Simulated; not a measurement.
# Zr2Co6B3, PBE: a self-consistent calculation at fixed positions

Program: an electronic-structure code (development build), plane waves with its own PAW datasets. The cell is a crystal's, with a point defect. It was generated, and needn't be a real material.

## Input

Lengths are in Å, energies in eV and positions fractional. Keys for the starting density, mixing and convergence are left out.

```yaml
crystal:
  lattice:
    - [2.385407, 4.161785, -0.034778]
    - [-2.401384, 4.171009, -0.021979]
    - [-0.016018, -0.04101, 5.935285]
  atoms:
    - { symbol: Zr, position: [0.011133, 0.997128, 0.006681] }
    - { symbol: Zr, position: [0.000319, 0.000114, 0.503839] }
    - { symbol: Co, position: [0.494513, 0.468642, 0.245126] }
    - { symbol: Co, position: [0.484737, 0.50674, 0.754117] }
    - { symbol: Co, position: [0.493298, 0.981837, 0.257189] }
    - { symbol: Co, position: [0.507034, 0.004098, 0.758943] }
    - { symbol: Co, position: [0.993064, 0.498877, 0.261126] }
    - { symbol: Co, position: [0.009668, 0.489919, 0.743434] }
    - { symbol: B, position: [0.332388, 0.322289, 0.495214] }
    - { symbol: B, position: [0.672133, 0.671997, 0.013358] }
    - { symbol: B, position: [0.662615, 0.661879, 0.493917] }
kpoints:
  mp_grid: { grid: [4, 4, 3], shift: [0.0, 0.0, 0.0] }
magnetization:
  spin_polarized: false
scf:
  occupations: { method: fermi_dirac }
  lower_state_search: "off"
hamiltonian:
  pseudopotentials: { kind: paw }
  xc: pbe
basis:
  ecutwfc: 420
```

## Result

- Free energy: -39597.1478 eV per cell, -3599.7407 eV per atom (its zero depends on the PAW datasets)
- Energy extrapolated to zero smearing: -39597.0055 eV per cell
- Valence electrons: 135
- k-points at the start of the run: 26
- Spin: not polarised

Electrons near each atom are the smooth valence density's integral over a sphere (radii in Å: Zr 1.40, Co 1.39, B 1.15). The spheres may overlap, only waves up to 11 Å⁻¹ are summed, and the values aren't ionic charges.

| Atom | Electrons |
|---|---|
| Zr 1 | 10.16 |
| Zr 2 | 10.20 |
| Co 3 | 17.44 |
| Co 4 | 17.37 |
| Co 5 | 17.69 |
| Co 6 | 17.40 |
| Co 7 | 17.65 |
| Co 8 | 17.43 |
| B 9 | 3.39 |
| B 10 | 3.25 |
| B 11 | 3.29 |

Long-wave Fourier components of the smooth valence density, as its integral over the cell times exp(-iG·r), in electrons:

| h k l | d, Å | Re | Im |
|---|---|---|---|
| 0 0 1 | 5.935 | -3.14 | -0.54 |
| 1 1 0 | 4.166 | -16.1 | -0.17 |
| 0 1 0 | 4.158 | -15.4 | -0.14 |
| 1 0 0 | 4.144 | -15.7 | -0.95 |
| 1 1 -1 | 3.432 | 4.30 | -1.49 |
| 1 0 -1 | 3.416 | -2.71 | 0.94 |
| 0 1 -1 | 3.409 | 2.14 | 1.72 |
| 0 1 1 | 3.402 | 1.28 | 1.38 |
| 1 1 1 | 3.388 | 1.35 | -1.05 |
| 1 0 1 | 3.379 | -0.34 | 1.08 |
| 0 0 2 | 2.967 | -59.3 | 2.33 |
| 1 1 -2 | 2.433 | 29.4 | 0.88 |
| 1 0 -2 | 2.426 | 29.6 | 4.15 |
| 0 1 -2 | 2.418 | 29.5 | 1.15 |

This state isn't known to be the ground state.
